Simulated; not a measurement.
# Au8Tm2B2, a composed functional: a self-consistent calculation at fixed positions

Program: an electronic-structure code (development build), plane waves with its own PAW datasets. The cell is a known structure type with other elements put in, at an estimated volume. It was generated, and needn't be a real material.

## Input

Lengths are in Å, energies in eV and positions fractional. Keys for the starting density, mixing and convergence are left out.

```yaml
crystal:
  lattice:
    - [5.519039, 0.0, 0.0]
    - [-2.75952, 4.779633, 0.0]
    - [0.0, 0.0, 7.696612]
  atoms:
    - { symbol: Au, position: [0.3333, 0.6667, 0.0] }
    - { symbol: Au, position: [0.6666, 0.3333, 0.0] }
    - { symbol: Tm, position: [0.0, 0.0, 0.0] }
    - { symbol: Au, position: [0.5, 0.0, 0.287] }
    - { symbol: Au, position: [0.5, 0.5, 0.287] }
    - { symbol: Au, position: [0.0, 0.5, 0.287] }
    - { symbol: Au, position: [0.0, 0.5, 0.713] }
    - { symbol: Au, position: [0.5, 0.5, 0.713] }
    - { symbol: Au, position: [0.5, 0.0, 0.713] }
    - { symbol: B, position: [0.3333, 0.6667, 0.5] }
    - { symbol: B, position: [0.6666, 0.3333, 0.5] }
    - { symbol: Tm, position: [0.0, 0.0, 0.5] }
kpoints:
  mp_grid: { grid: [4, 4, 3], shift: [0.0, 0.0, 0.0] }
magnetization:
  spin_polarized: false
scf:
  occupations: { method: fermi_dirac }
  lower_state_search: "off"
hamiltonian:
  pseudopotentials: { kind: paw }
  xc: { exchange: { slater: 0.84, rpbe: 0.16 }, correlation: lyp }
basis:
  ecutwfc: 420
```

## Result

- Free energy: -128145.1415 eV per cell, -10678.7618 eV per atom (its zero depends on the PAW datasets)
- Energy extrapolated to zero smearing: -128144.7026 eV per cell
- Valence electrons: 204
- k-points at the start of the run: 14
- Spin: not polarised

Electrons near each atom are the smooth valence density's integral over a sphere (radii in Å: Au 1.40, Tm 1.40, B 1.15). The spheres may overlap, only waves up to 11 Å⁻¹ are summed, and the values aren't ionic charges.

| Atom | Electrons |
|---|---|
| Au 1 | 18.03 |
| Au 2 | 18.03 |
| Tm 3 | 20.79 |
| Au 4 | 18.12 |
| Au 5 | 18.12 |
| Au 6 | 18.12 |
| Au 7 | 18.12 |
| Au 8 | 18.12 |
| Au 9 | 18.12 |
| B 10 | 2.81 |
| B 11 | 2.81 |
| Tm 12 | 20.87 |

Long-wave Fourier components of the smooth valence density, as its integral over the cell times exp(-iG·r), in electrons:

| h k l | d, Å | Re | Im |
|---|---|---|---|
| 0 0 1 | 7.697 | 5.60 | 0.00 |
| 0 1 0 | 4.780 | -10.1 | 0.00 |
| 1 0 0 | 4.780 | -10.2 | -0.01 |
| 1 -1 0 | 4.780 | -10.2 | -0.01 |
| 0 1 1 | 4.060 | -5.90 | 0.00 |
| 0 1 -1 | 4.060 | -5.90 | 0.00 |
| 1 0 1 | 4.060 | -5.91 | 0.00 |
| 1 0 -1 | 4.060 | -5.91 | 0.00 |
| 1 -1 1 | 4.060 | -5.91 | 0.00 |
| 1 -1 -1 | 4.060 | -5.91 | 0.00 |
| 0 0 2 | 3.848 | -7.51 | 0.00 |
| 0 1 2 | 2.998 | 39.3 | 0.00 |
| 0 1 -2 | 2.998 | 39.3 | 0.00 |
| 1 0 2 | 2.998 | 39.3 | 0.00 |

This state isn't known to be the ground state.
